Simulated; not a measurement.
# Ti, PBE: a self-consistent calculation at fixed positions

Program: an electronic-structure code (development build), plane waves with its own PAW datasets. The system is an isolated atom, molecule or cluster in a periodic box.

## Input

Lengths are in Å, energies in eV and positions fractional. Keys for the starting density, mixing and convergence are left out.

```yaml
crystal:
  lattice:
    - [5.640871, 0.0, 0.0]
    - [0.0, 6.834819, 0.0]
    - [0.0, 0.0, 9.436281]
  atoms:
    - { symbol: Ti, position: [0.195732, 0.24921, 0.35146] }
kpoints:
  mp_grid: { grid: [1, 1, 1], shift: [0.0, 0.0, 0.0] }
magnetization:
  spin_polarized: false
scf:
  occupations: { method: fermi_dirac }
  lower_state_search: "off"
hamiltonian:
  pseudopotentials: { kind: paw }
  xc: pbe
basis:
  ecutwfc: 420
```

## Result

- Free energy: -2494.1158 eV per cell, -2494.1158 eV per atom (its zero depends on the PAW datasets)
- Energy extrapolated to zero smearing: -2493.8593 eV per cell
- Valence electrons: 12
- k-points at the start of the run: 1
- Spin: not polarised

Electrons near each atom are the smooth valence density's integral over a sphere (radii in Å: Ti 1.40). The spheres may overlap, only waves up to 11 Å⁻¹ are summed, and the values aren't ionic charges.

| Atom | Electrons |
|---|---|
| Ti 1 | 10.24 |

Long-wave Fourier components of the smooth valence density, as its integral over the cell times exp(-iG·r), in electrons:

| h k l | d, Å | Re | Im |
|---|---|---|---|
| 0 0 1 | 9.436 | -6.64 | -8.96 |
| 0 1 0 | 6.835 | 0.05 | -10.4 |
| 1 0 0 | 5.641 | 3.25 | -9.17 |
| 0 1 1 | 5.535 | -7.94 | 5.82 |
| 0 1 -1 | 5.535 | 7.89 | 5.90 |
| 1 0 1 | 4.842 | -8.85 | 2.70 |
| 1 0 -1 | 4.842 | 5.17 | 7.68 |
| 0 0 2 | 4.718 | -2.73 | 8.96 |
| 1 1 0 | 4.351 | -8.32 | -3.00 |
| 1 -1 0 | 4.351 | 8.35 | 2.92 |
| 1 1 1 | 3.951 | 2.44 | 8.11 |
| 1 1 -1 | 3.951 | 7.05 | -4.69 |
| 1 -1 1 | 3.951 | -2.52 | -8.09 |
| 1 -1 -1 | 3.951 | -7.00 | 4.76 |

This state isn't known to be the ground state.
